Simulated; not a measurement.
# Ir4Ge8Tb4, a composed functional: a self-consistent calculation at fixed positions

Program: an electronic-structure code (development build), plane waves with its own PAW datasets. The cell matches entry 1526085 of the Crystallography Open Database, at 1.034 times its volume per atom.

## Input

Lengths are in Å, energies in eV and positions fractional. Keys for the starting density, mixing and convergence are left out.

```yaml
crystal:
  lattice:
    - [0.0, 0.0, 8.908147]
    - [4.305611, 0.0, 0.0]
    - [2.152806, 8.058534, -4.454074]
  atoms:
    - { symbol: Ir, position: [0.3962, 0.3553, 0.2894] }
    - { symbol: Ir, position: [0.1068, 0.6447, 0.7106] }
    - { symbol: Ir, position: [0.6038, 0.6447, 0.7106] }
    - { symbol: Ir, position: [0.8932, 0.3553, 0.2894] }
    - { symbol: Ge, position: [0.6443, 0.2026, 0.5948] }
    - { symbol: Ge, position: [0.0495, 0.7974, 0.4052] }
    - { symbol: Ge, position: [0.3557, 0.7974, 0.4052] }
    - { symbol: Ge, position: [0.9505, 0.2026, 0.5948] }
    - { symbol: Ge, position: [0.5739, 0.4261, 0.1478] }
    - { symbol: Ge, position: [0.4261, 0.5739, 0.8522] }
    - { symbol: Tb, position: [0.2575, 0.0, 0.0] }
    - { symbol: Tb, position: [0.7425, 0.0, 0.0] }
    - { symbol: Ge, position: [0.0761, 0.4239, 0.1522] }
    - { symbol: Ge, position: [0.9239, 0.5761, 0.8478] }
    - { symbol: Tb, position: [0.7106, 0.7894, 0.4212] }
    - { symbol: Tb, position: [0.2894, 0.2106, 0.5788] }
kpoints:
  mp_grid: { grid: [3, 4, 3], shift: [0.0, 0.0, 0.5] }
magnetization:
  spin_polarized: false
scf:
  occupations: { method: fermi_dirac }
  lower_state_search: standard
hamiltonian:
  pseudopotentials: { kind: paw }
  xc: { exchange: r2scan, correlation: pbesol }
basis:
  ecutwfc: 500
```

## Result

- Free energy: -122178.0885 eV per cell, -7636.1305 eV per atom (its zero depends on the PAW datasets)
- Energy extrapolated to zero smearing: -122177.8800 eV per cell
- Valence electrons: 256
- k-points at the start of the run: 14
- Spin: not polarised

Electrons near each atom are the smooth valence density's integral over a sphere (radii in Å: Ir 1.40, Ge 1.40, Tb 1.40). The spheres may overlap, only waves up to 11 Å⁻¹ are summed, and the values aren't ionic charges.

| Atom | Electrons |
|---|---|
| Ir 1 | 16.24 |
| Ir 2 | 16.24 |
| Ir 3 | 16.24 |
| Ir 4 | 16.24 |
| Ge 5 | 13.26 |
| Ge 6 | 13.26 |
| Ge 7 | 13.26 |
| Ge 8 | 13.26 |
| Ge 9 | 13.33 |
| Ge 10 | 13.33 |
| Tb 11 | 16.69 |
| Tb 12 | 16.69 |
| Ge 13 | 13.10 |
| Ge 14 | 13.10 |
| Tb 15 | 16.83 |
| Tb 16 | 16.83 |

Long-wave Fourier components of the smooth valence density, as its integral over the cell times exp(-iG·r), in electrons:

| h k l | d, Å | Re | Im |
|---|---|---|---|
| 0 0 1 | 8.059 | -23.9 | 0.00 |
| 1 0 0 | 7.796 | -1.90 | 0.00 |
| 1 0 -1 | 7.796 | -1.90 | 0.00 |
| 1 0 1 | 4.601 | -2.60 | 0.00 |
| 1 0 -2 | 4.601 | -2.60 | 0.00 |
| 2 0 -1 | 4.454 | -22.6 | 0.00 |
| 0 1 0 | 4.160 | -23.4 | 0.00 |
| 0 1 1 | 4.160 | -23.4 | 0.00 |
| 0 0 2 | 4.029 | 1.69 | 0.00 |
| 2 0 0 | 3.898 | -0.91 | 0.00 |
| 2 0 -2 | 3.898 | -0.91 | 0.00 |
| 1 -1 -1 | 3.877 | -2.96 | 0.00 |
| 1 1 0 | 3.877 | -2.96 | 0.00 |
| 1 1 1 | 3.493 | 1.93 | 0.00 |

This state isn't known to be the ground state.
